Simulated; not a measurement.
# PrO, PBE: a self-consistent calculation at fixed positions

Program: an electronic-structure code (development build), plane waves with its own PAW datasets. The cell is a crystal's, with a point defect. It was generated, and needn't be a real material.

## Input

Lengths are in Å, energies in eV and positions fractional. Keys for the starting density, mixing and convergence are left out.

```yaml
crystal:
  lattice:
    - [3.515243, 0.030914, -0.048904]
    - [0.030914, 3.52304, 0.006691]
    - [-0.048904, 0.006691, 3.514539]
  atoms:
    - { symbol: Pr, position: [0.506151, 0.504391, 0.519995] }
    - { symbol: O, position: [0.988913, 0.993157, 0.024014] }
kpoints:
  mp_grid: { grid: [5, 5, 5], shift: [0.5, 0.0, 0.0] }
magnetization:
  spin_polarized: false
scf:
  occupations: { method: cold, width: 0.0587 }
  lower_state_search: "off"
hamiltonian:
  pseudopotentials: { kind: paw }
  xc: pbe
basis:
  ecutwfc: 420
```

## Result

- Free energy: -7501.7349 eV per cell, -3750.8674 eV per atom (its zero depends on the PAW datasets)
- Energy extrapolated to zero smearing: -7501.7300 eV per cell
- Valence electrons: 19
- k-points at the start of the run: 63
- Spin: not polarised

Electrons near each atom are the smooth valence density's integral over a sphere (radii in Å: Pr 1.40, O 0.95). The spheres may overlap, only waves up to 11 Å⁻¹ are summed, and the values aren't ionic charges.

| Atom | Electrons |
|---|---|
| Pr 1 | 10.38 |
| O 2 | 5.43 |

Long-wave Fourier components of the smooth valence density, as its integral over the cell times exp(-iG·r), in electrons:

| h k l | d, Å | Re | Im |
|---|---|---|---|
| 0 1 0 | 3.523 | -1.93 | 0.41 |
| 1 0 0 | 3.514 | -1.91 | 0.61 |
| 0 0 1 | 3.514 | -1.89 | 0.11 |
| 1 0 -1 | 2.520 | 8.06 | 1.23 |
| 1 1 0 | 2.510 | 8.10 | 0.16 |
| 0 1 1 | 2.493 | 7.98 | -1.05 |
| 0 1 -1 | 2.482 | 7.90 | 1.15 |
| 1 -1 0 | 2.466 | 7.92 | 0.06 |
| 1 0 1 | 2.451 | 7.76 | -0.96 |
| 1 1 -1 | 2.059 | 0.24 | 0.62 |
| 1 -1 -1 | 2.040 | 0.34 | 0.23 |
| 1 1 1 | 2.026 | 0.45 | 0.36 |
| 1 -1 1 | 1.998 | 0.45 | -0.03 |
| 0 2 0 | 1.761 | 4.03 | 0.11 |

This state isn't known to be the ground state.
